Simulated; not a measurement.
# BPrPt3Ag3Mg, r2SCAN: a self-consistent calculation at fixed positions

Program: an electronic-structure code (development build), plane waves with its own PAW datasets. The cell is a stack of two films. It was generated, and needn't be a real material.

## Input

Lengths are in Å, energies in eV and positions fractional. Keys for the starting density, mixing and convergence are left out.

```yaml
crystal:
  lattice:
    - [3.911235, 0.164958, -0.010624]
    - [0.164958, 4.128234, 0.094253]
    - [-0.023504, 0.208522, 9.457358]
  atoms:
    - { symbol: B, position: [0.944485, 0.006616, 0.387643] }
    - { symbol: Pr, position: [0.399669, 0.492226, 0.133053] }
    - { symbol: Pt, position: [0.9081, 0.498423, 0.399307] }
    - { symbol: Pt, position: [0.918695, 0.959574, 0.111572] }
    - { symbol: Pt, position: [0.406944, 0.014299, 0.372715] }
    - { symbol: Ag, position: [0.532631, 0.47441, 0.639453] }
    - { symbol: Ag, position: [0.488655, 0.934426, 0.840953] }
    - { symbol: Ag, position: [0.946447, 0.996423, 0.639573] }
    - { symbol: Mg, position: [0.985715, 0.455863, 0.846094] }
kpoints:
  mp_grid: { grid: [5, 5, 2], shift: [0.0, 0.0, 0.0] }
magnetization:
  spin_polarized: false
scf:
  occupations: { method: fermi_dirac }
  lower_state_search: standard
hamiltonian:
  pseudopotentials: { kind: paw }
  xc: r2scan
basis:
  ecutwfc: 500
```

## Result

- Free energy: -69454.1355 eV per cell, -7717.1262 eV per atom (its zero depends on the PAW datasets)
- Energy extrapolated to zero smearing: -69453.9509 eV per cell
- Valence electrons: 137
- k-points at the start of the run: 26
- Spin: not polarised

Electrons near each atom are the smooth valence density's integral over a sphere (radii in Å: B 1.15, Pr 1.40, Pt 1.40, Ag 1.40, Mg 1.40). The spheres may overlap, only waves up to 11 Å⁻¹ are summed, and the values aren't ionic charges.

| Atom | Electrons |
|---|---|
| B 1 | 3.73 |
| Pr 2 | 10.58 |
| Pt 3 | 17.28 |
| Pt 4 | 17.09 |
| Pt 5 | 17.46 |
| Ag 6 | 18.25 |
| Ag 7 | 18.20 |
| Ag 8 | 18.29 |
| Mg 9 | 9.05 |

Long-wave Fourier components of the smooth valence density, as its integral over the cell times exp(-iG·r), in electrons:

| h k l | d, Å | Re | Im |
|---|---|---|---|
| 0 0 1 | 9.450 | -14.8 | 7.18 |
| 0 0 2 | 4.725 | -9.58 | -1.66 |
| 0 1 0 | 4.114 | 13.5 | 3.40 |
| 1 0 0 | 3.901 | -0.14 | 10.1 |
| 0 1 1 | 3.837 | 7.02 | 6.36 |
| 0 1 -1 | 3.712 | 8.39 | 6.68 |
| 1 0 -1 | 3.616 | 4.47 | 4.51 |
| 1 0 1 | 3.596 | -5.99 | -12.8 |
| 0 1 2 | 3.175 | -4.49 | 0.60 |
| 0 0 3 | 3.150 | 5.11 | -16.7 |
| 0 1 -2 | 3.036 | -2.47 | -1.57 |
| 1 0 -2 | 3.020 | -0.63 | 10.7 |
| 1 0 2 | 2.997 | 16.9 | -6.29 |
| 1 1 0 | 2.955 | 1.46 | -4.37 |

This state isn't known to be the ground state.
